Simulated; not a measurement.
# Ho3Pt3Tl3, PBE: a self-consistent calculation at fixed positions

Program: an electronic-structure code (development build), plane waves with its own PAW datasets. The cell is a known structure type with other elements put in, then strained and with its atoms displaced. It was generated, and needn't be a real material.

## Input

Lengths are in Å, energies in eV and positions fractional. Keys for the starting density, mixing and convergence are left out.

```yaml
crystal:
  lattice:
    - [7.813943, -0.008103, -0.068836]
    - [-3.913989, 6.820462, 0.053852]
    - [-0.033158, 0.010809, 3.743626]
  atoms:
    - { symbol: Ho, position: [0.615661, 0.01661, 0.60564] }
    - { symbol: Ho, position: [0.441959, 0.475682, 0.440351] }
    - { symbol: Ho, position: [0.972882, 0.565998, 0.434605] }
    - { symbol: Pt, position: [0.335902, 0.674654, 0.016715] }
    - { symbol: Pt, position: [0.658197, 0.31729, 0.000298] }
    - { symbol: Tl, position: [0.241654, 0.00888, 0.110367] }
    - { symbol: Tl, position: [0.780242, 0.756889, 0.013509] }
    - { symbol: Tl, position: [0.026936, 0.279081, 0.962672] }
    - { symbol: Pt, position: [0.976992, 0.969296, 0.534902] }
kpoints:
  mp_grid: { grid: [3, 3, 5], shift: [0.5, 0.0, 0.5] }
magnetization:
  spin_polarized: false
scf:
  occupations: { method: fermi_dirac }
  lower_state_search: "off"
hamiltonian:
  pseudopotentials: { kind: paw }
  xc: pbe
basis:
  ecutwfc: 420
```

## Result

- Free energy: -105856.5524 eV per cell, -11761.8392 eV per atom (its zero depends on the PAW datasets)
- Energy extrapolated to zero smearing: -105855.5079 eV per cell
- Valence electrons: 156
- k-points at the start of the run: 23
- Spin: not polarised

Electrons near each atom are the smooth valence density's integral over a sphere (radii in Å: Ho 1.40, Pt 1.40, Tl 1.40). The spheres may overlap, only waves up to 11 Å⁻¹ are summed, and the values aren't ionic charges.

| Atom | Electrons |
|---|---|
| Ho 1 | 19.02 |
| Ho 2 | 19.05 |
| Ho 3 | 19.04 |
| Pt 4 | 17.03 |
| Pt 5 | 17.02 |
| Tl 6 | 11.46 |
| Tl 7 | 11.74 |
| Tl 8 | 11.45 |
| Pt 9 | 17.34 |

Long-wave Fourier components of the smooth valence density, as its integral over the cell times exp(-iG·r), in electrons:

| h k l | d, Å | Re | Im |
|---|---|---|---|
| 0 1 0 | 6.816 | -5.63 | 5.08 |
| 1 -1 0 | 6.785 | -1.58 | 2.31 |
| 1 0 0 | 6.773 | -0.47 | 8.96 |
| 1 -2 0 | 3.932 | 10.4 | -2.99 |
| 1 1 0 | 3.925 | 15.2 | 13.9 |
| 2 -1 0 | 3.906 | 14.1 | -17.8 |
| 0 0 1 | 3.743 | -4.35 | -5.07 |
| 0 2 0 | 3.408 | 27.1 | -3.11 |
| 2 -2 0 | 3.392 | 17.5 | 0.49 |
| 2 0 0 | 3.386 | 19.8 | 2.69 |
| 1 -1 -1 | 3.303 | 3.77 | 4.46 |
| 1 0 -1 | 3.293 | 5.19 | -3.68 |
| 0 1 1 | 3.289 | 2.47 | 12.6 |
| 0 1 -1 | 3.273 | -7.83 | -21.9 |

This state isn't known to be the ground state.
